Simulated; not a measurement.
# DyF2, revPBE0: a self-consistent calculation at fixed positions

Program: an electronic-structure code (development build), plane waves with its own PAW datasets. The system is an isolated atom, molecule or cluster in a periodic box.

## Input

Lengths are in Å, energies in eV and positions fractional. Keys for the starting density, mixing and convergence are left out.

```yaml
crystal:
  lattice:
    - [14.20485, 0.0, 0.0]
    - [0.0, 14.20485, 0.0]
    - [0.0, 0.0, 14.20485]
  atoms:
    - { symbol: Dy, position: [0.5, 0.5, 0.5], spin: 5 }
    - { symbol: F, position: [0.636423027, 0.5, 0.594640818] }
    - { symbol: F, position: [0.363576973, 0.5, 0.594640818] }
kpoints:
  mp_grid: { grid: [1, 1, 1], shift: [0, 0, 0] }
magnetization:
  spin_polarized: true
scf:
  occupations: { method: gaussian, width: 0.0191 }
hamiltonian:
  pseudopotentials: { kind: paw }
  xc: revpbe0
basis:
  ecutwfc: 420
```

## Result

- Free energy: -12230.1317 eV per cell, -4076.7106 eV per atom (its zero depends on the PAW datasets)
- Energy extrapolated to zero smearing: -12230.1317 eV per cell
- Valence electrons: 34
- k-points at the start of the run: 1
- Spin: collinear
- Total spin moment of the cell: about 4.0 μB

Electrons near each atom are the smooth valence density's integral over a sphere (radii in Å: Dy 1.40, F 0.96). The spheres may overlap, only waves up to 11 Å⁻¹ are summed, and the values aren't ionic charges. The spin moments are the program's own, from other spheres that don't overlap.

| Atom | Electrons | Spin moment, μB |
|---|---|---|
| Dy 1 | 17.78 | 4.06 |
| F 2 | 6.67 | -0.01 |
| F 3 | 6.67 | -0.01 |

Long-wave Fourier components of the smooth valence density, as its integral over the cell times exp(-iG·r), in electrons:

| h k l | d, Å | Re | Im |
|---|---|---|---|
| 0 0 1 | 14.205 | -30.8 | 8.46 |
| 0 1 0 | 14.205 | -33.4 | 0.00 |
| 1 0 0 | 14.205 | -28.2 | 0.00 |
| 0 1 1 | 10.044 | 30.3 | -8.32 |
| 0 1 -1 | 10.044 | 30.3 | 8.32 |
| 1 0 1 | 10.044 | 26.0 | -5.47 |
| 1 0 -1 | 10.044 | 26.0 | 5.47 |
| 1 1 0 | 10.044 | 27.7 | 0.00 |
| 1 -1 0 | 10.044 | 27.7 | 0.00 |
| 1 1 1 | 8.201 | -25.6 | 5.38 |
| 1 1 -1 | 8.201 | -25.6 | -5.38 |
| 1 -1 1 | 8.201 | -25.6 | 5.38 |
| 1 -1 -1 | 8.201 | -25.6 | -5.38 |
| 0 0 2 | 7.102 | 22.7 | -13.4 |

This state isn't known to be the ground state.
